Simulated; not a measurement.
# O4Er4Se2, PBE +U: a self-consistent calculation at fixed positions

Program: an electronic-structure code (development build), plane waves with its own PAW datasets. The cell matches entry 2310837 of the Crystallography Open Database, at 1.034 times its volume per atom.

## Input

Lengths are in Å, energies in eV and positions fractional. Keys for the starting density, mixing and convergence are left out.

```yaml
crystal:
  lattice:
    - [1.9172, 3.320688, 0.0]
    - [5.751598, -3.320688, 0.0]
    - [0.0, 0.0, 6.818394]
  atoms:
    - { symbol: O, position: [0.0, 0.3333, 0.62] }
    - { symbol: O, position: [0.5, 0.8333, 0.62] }
    - { symbol: O, position: [0.0, 0.6667, 0.38] }
    - { symbol: O, position: [0.5, 0.1667, 0.38] }
    - { symbol: Er, position: [0.0, 0.3333, 0.29] }
    - { symbol: Er, position: [0.5, 0.8333, 0.29] }
    - { symbol: Er, position: [0.0, 0.6667, 0.71] }
    - { symbol: Er, position: [0.5, 0.1667, 0.71] }
    - { symbol: Se, position: [0.0, 0.0, 0.0] }
    - { symbol: Se, position: [0.5, 0.5, 0.0] }
kpoints:
  mp_grid: { grid: [5, 3, 3], shift: [0.0, 0.0, 0.5] }
magnetization:
  spin_polarized: true
  magnetic_field: 84.34
scf:
  occupations: { method: fermi_dirac }
hamiltonian:
  pseudopotentials: { kind: paw }
  xc: pbe
  hubbard:
    projectors: all-electron-ortho-atomic
    sites: [{ species: Er, l: f, u_eff: 2.67 }]
basis:
  ecutwfc: 420
```

## Result

- Free energy: -61574.7236 eV per cell, -6157.4724 eV per atom (its zero depends on the PAW datasets)
- Energy extrapolated to zero smearing: -61574.7109 eV per cell
- Valence electrons: 144
- k-points at the start of the run: 23 (the crystal's symmetry wasn't imposed)
- Spin: collinear
- Total spin moment of the cell: about 11.9 μB

Electrons near each atom are the smooth valence density's integral over a sphere (radii in Å: O 0.95, Er 1.40, Se 1.40). The spheres may overlap, only waves up to 11 Å⁻¹ are summed, and the values aren't ionic charges. The spin moments are the program's own, from other spheres that don't overlap.

| Atom | Electrons | Spin moment, μB |
|---|---|---|
| O 1 | 5.71 | 0.02 |
| O 2 | 5.71 | 0.02 |
| O 3 | 5.71 | 0.02 |
| O 4 | 5.71 | 0.02 |
| Er 5 | 19.91 | 2.91 |
| Er 6 | 19.91 | 2.91 |
| Er 7 | 19.91 | 2.91 |
| Er 8 | 19.91 | 2.91 |
| Se 9 | 15.20 | 0.02 |
| Se 10 | 15.20 | 0.02 |

Long-wave Fourier components of the smooth valence density, as its integral over the cell times exp(-iG·r), in electrons:

| h k l | d, Å | Re | Im |
|---|---|---|---|
| 0 0 1 | 6.818 | -6.80 | 0.00 |
| 0 0 2 | 3.409 | -29.4 | 0.00 |
| 1 -1 0 | 3.321 | -17.1 | 0.00 |
| 1 1 0 | 3.321 | -17.1 | 0.00 |
| 0 2 0 | 3.321 | -17.1 | 0.00 |
| 1 -1 1 | 2.986 | 73.0 | 0.00 |
| 1 -1 -1 | 2.986 | -1.62 | -0.01 |
| 1 1 1 | 2.986 | -1.62 | 0.01 |
| 1 1 -1 | 2.986 | 73.0 | 0.00 |
| 0 2 1 | 2.986 | 73.0 | 0.00 |
| 0 2 -1 | 2.986 | -1.59 | 0.01 |
| 1 -1 2 | 2.379 | 31.7 | 0.00 |
| 1 -1 -2 | 2.379 | 46.1 | 0.00 |
| 1 1 2 | 2.379 | 46.1 | 0.00 |

This state isn't known to be the ground state. An open f shell has many self-consistent states, and a run often ends in a higher one.
